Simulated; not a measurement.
# Hf2NBr, PBE: a self-consistent calculation at fixed positions

Program: an electronic-structure code (development build), plane waves with its own PAW datasets. The cell is a known structure type with other elements put in, at an estimated volume. It was generated, and needn't be a real material.

## Input

Lengths are in Å, energies in eV and positions fractional. Keys for the starting density, mixing and convergence are left out.

```yaml
crystal:
  lattice:
    - [3.588751, 0.0, 0.0]
    - [-1.794375, 3.107951, 0.0]
    - [0.0, -2.071964, 6.643195]
  atoms:
    - { symbol: Hf, position: [0.2277, 0.4554, 0.6831] }
    - { symbol: Hf, position: [0.7723, 0.5446, 0.3169] }
    - { symbol: "N", position: [0.5, 0.0, 0.5] }
    - { symbol: Br, position: [0.0, 0.0, 0.0] }
kpoints:
  mp_grid: { grid: [6, 6, 3], shift: [0.0, 0.0, 0.0] }
magnetization:
  spin_polarized: false
scf:
  occupations: { method: fermi_dirac }
  lower_state_search: "off"
hamiltonian:
  pseudopotentials: { kind: paw }
  xc: pbe
basis:
  ecutwfc: 420
```

## Result

- Free energy: -34612.3421 eV per cell, -8653.0855 eV per atom (its zero depends on the PAW datasets)
- Energy extrapolated to zero smearing: -34612.2927 eV per cell
- Valence electrons: 64
- k-points at the start of the run: 34
- Spin: not polarised

Electrons near each atom are the smooth valence density's integral over a sphere (radii in Å: Hf 1.40, N 1.02, Br 1.40). The spheres may overlap, only waves up to 11 Å⁻¹ are summed, and the values aren't ionic charges.

| Atom | Electrons |
|---|---|
| Hf 1 | 23.91 |
| Hf 2 | 23.91 |
| N 3 | 4.75 |
| Br 4 | 6.19 |

Long-wave Fourier components of the smooth valence density, as its integral over the cell times exp(-iG·r), in electrons:

| h k l | d, Å | Re | Im |
|---|---|---|---|
| 0 0 1 | 6.643 | -18.2 | 0.00 |
| 0 0 2 | 3.322 | -17.6 | 0.00 |
| 1 0 0 | 3.071 | 4.41 | 0.00 |
| 1 -1 0 | 3.071 | 4.41 | 0.00 |
| 0 1 -1 | 3.071 | 4.41 | 0.00 |
| 1 0 -1 | 2.967 | -27.0 | 0.00 |
| 1 -1 1 | 2.967 | -27.0 | 0.00 |
| 0 1 0 | 2.967 | -27.0 | 0.00 |
| 1 0 1 | 2.637 | 31.8 | 0.00 |
| 1 -1 -1 | 2.637 | 31.8 | 0.00 |
| 0 1 -2 | 2.637 | 31.8 | 0.00 |
| 1 0 -2 | 2.451 | 18.3 | 0.00 |
| 1 -1 2 | 2.451 | 18.3 | 0.00 |
| 0 1 1 | 2.451 | 18.3 | 0.00 |

This state isn't known to be the ground state.
